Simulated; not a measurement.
# Sn2Ge6, PBE: a self-consistent calculation at fixed positions

Program: an electronic-structure code (development build), plane waves with its own PAW datasets. The cell is a known structure type with other elements put in, then strained and with its atoms displaced. It was generated, and needn't be a real material.

## Input

Lengths are in Å, energies in eV and positions fractional. Keys for the starting density, mixing and convergence are left out.

```yaml
crystal:
  lattice:
    - [6.249764, -0.02681, 0.000267]
    - [-3.1481, 5.405284, -0.035285]
    - [-3.132389, 1.77539, 5.355072]
  atoms:
    - { symbol: Sn, position: [0.993885, 0.98512, 0.032547] }
    - { symbol: Sn, position: [0.51227, 0.501127, 0.517238] }
    - { symbol: Ge, position: [0.152234, 0.26253, 0.223046] }
    - { symbol: Ge, position: [0.722543, 0.656542, 0.230165] }
    - { symbol: Ge, position: [0.345529, 0.893343, 0.239023] }
    - { symbol: Ge, position: [0.835117, 0.759777, 0.711533] }
    - { symbol: Ge, position: [0.247454, 0.349582, 0.76429] }
    - { symbol: Ge, position: [0.64272, 0.153091, 0.731148] }
kpoints:
  mp_grid: { grid: [4, 4, 4], shift: [0.0, 0.5, 0.5] }
magnetization:
  spin_polarized: false
scf:
  occupations: { method: fermi_dirac }
  lower_state_search: "off"
hamiltonian:
  pseudopotentials: { kind: paw }
  xc: pbe
basis:
  ecutwfc: 420
```

## Result

- Free energy: -37800.1232 eV per cell, -4725.0154 eV per atom (its zero depends on the PAW datasets)
- Energy extrapolated to zero smearing: -37800.0506 eV per cell
- Valence electrons: 112
- k-points at the start of the run: 32
- Spin: not polarised

Electrons near each atom are the smooth valence density's integral over a sphere (radii in Å: Sn 1.40, Ge 1.40). The spheres may overlap, only waves up to 11 Å⁻¹ are summed, and the values aren't ionic charges.

| Atom | Electrons |
|---|---|
| Sn 1 | 13.49 |
| Sn 2 | 13.30 |
| Ge 3 | 13.22 |
| Ge 4 | 13.22 |
| Ge 5 | 13.11 |
| Ge 6 | 13.21 |
| Ge 7 | 12.94 |
| Ge 8 | 13.05 |

Long-wave Fourier components of the smooth valence density, as its integral over the cell times exp(-iG·r), in electrons:

| h k l | d, Å | Re | Im |
|---|---|---|---|
| 0 0 1 | 5.367 | 0.98 | -1.30 |
| 1 -1 -1 | 5.133 | 3.59 | 4.25 |
| 0 1 0 | 5.133 | 2.35 | -0.98 |
| 1 0 0 | 5.099 | -3.07 | 1.11 |
| 1 -1 0 | 4.514 | 37.6 | -1.15 |
| 1 0 -1 | 4.491 | 35.3 | -3.13 |
| 0 1 1 | 4.453 | 31.9 | -6.39 |
| 0 1 -1 | 3.246 | 4.16 | 2.17 |
| 1 -1 -2 | 3.223 | 6.58 | 7.78 |
| 1 0 1 | 3.214 | 4.26 | -7.11 |
| 1 -2 -1 | 3.127 | -4.68 | -0.88 |
| 2 -1 -1 | 3.125 | -9.63 | -4.50 |
| 1 1 0 | 3.104 | -11.6 | -0.67 |
| 1 -1 1 | 2.777 | -0.12 | 0.93 |

This state isn't known to be the ground state.
